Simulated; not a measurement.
# Ag2Yb4Se8, r2SCAN: a self-consistent calculation at fixed positions

Program: an electronic-structure code (development build), plane waves with its own PAW datasets. The cell is a known structure type with other elements put in, at an estimated volume. It was generated, and needn't be a real material.

## Input

Lengths are in Å, energies in eV and positions fractional. Keys for the starting density, mixing and convergence are left out.

```yaml
crystal:
  lattice:
    - [0.0, 5.77216, 5.77216]
    - [5.77216, 0.0, 5.77216]
    - [5.77216, 5.77216, 0.0]
  atoms:
    - { symbol: Ag, position: [0.0, 0.0, 0.0] }
    - { symbol: Ag, position: [0.25, 0.25, 0.25] }
    - { symbol: Yb, position: [0.625, 0.625, 0.625] }
    - { symbol: Yb, position: [0.125, 0.625, 0.625] }
    - { symbol: Yb, position: [0.625, 0.625, 0.125] }
    - { symbol: Yb, position: [0.625, 0.125, 0.625] }
    - { symbol: Se, position: [0.378, 0.378, 0.378] }
    - { symbol: Se, position: [0.384, 0.872, 0.872] }
    - { symbol: Se, position: [0.378, 0.378, 0.866] }
    - { symbol: Se, position: [0.872, 0.384, 0.872] }
    - { symbol: Se, position: [0.866, 0.378, 0.378] }
    - { symbol: Se, position: [0.872, 0.872, 0.872] }
    - { symbol: Se, position: [0.378, 0.866, 0.378] }
    - { symbol: Se, position: [0.872, 0.872, 0.384] }
kpoints:
  mp_grid: { grid: [3, 3, 3], shift: [0.0, 0.0, 0.0] }
magnetization:
  spin_polarized: false
scf:
  occupations: { method: fermi_dirac }
  lower_state_search: standard
hamiltonian:
  pseudopotentials: { kind: paw }
  xc: r2scan
basis:
  ecutwfc: 500
```

## Result

- Free energy: -114273.6992 eV per cell, -8162.4071 eV per atom (its zero depends on the PAW datasets)
- Energy extrapolated to zero smearing: -114273.2994 eV per cell
- Valence electrons: 262
- k-points at the start of the run: 4
- Spin: not polarised

Electrons near each atom are the smooth valence density's integral over a sphere (radii in Å: Ag 1.40, Yb 1.40, Se 1.40). The spheres may overlap, only waves up to 11 Å⁻¹ are summed, and the values aren't ionic charges.

| Atom | Electrons |
|---|---|
| Ag 1 | 18.05 |
| Ag 2 | 18.05 |
| Yb 3 | 21.93 |
| Yb 4 | 21.93 |
| Yb 5 | 21.93 |
| Yb 6 | 21.93 |
| Se 7 | 15.07 |
| Se 8 | 15.07 |
| Se 9 | 15.07 |
| Se 10 | 15.07 |
| Se 11 | 15.07 |
| Se 12 | 15.07 |
| Se 13 | 15.07 |
| Se 14 | 15.07 |

Long-wave Fourier components of the smooth valence density, as its integral over the cell times exp(-iG·r), in electrons:

| h k l | d, Å | Re | Im |
|---|---|---|---|
| 0 1 0 | 6.665 | -15.7 | 15.7 |
| 1 0 0 | 6.665 | -15.7 | 15.7 |
| 0 0 1 | 6.665 | -15.7 | 15.7 |
| 1 1 1 | 6.665 | -15.7 | -15.7 |
| 1 -1 0 | 4.082 | 30.0 | 0.00 |
| 0 1 -1 | 4.082 | 30.0 | 0.00 |
| 1 0 -1 | 4.082 | 30.0 | 0.00 |
| 1 1 2 | 4.082 | 30.0 | 0.00 |
| 1 2 1 | 4.082 | 30.0 | 0.00 |
| 2 1 1 | 4.082 | 30.0 | 0.00 |
| 1 -1 1 | 3.481 | 38.2 | -38.2 |
| 1 -1 -1 | 3.481 | 38.2 | 38.2 |
| 0 1 2 | 3.481 | 38.2 | 38.2 |
| 0 2 1 | 3.481 | 38.2 | 38.2 |

This state isn't known to be the ground state.
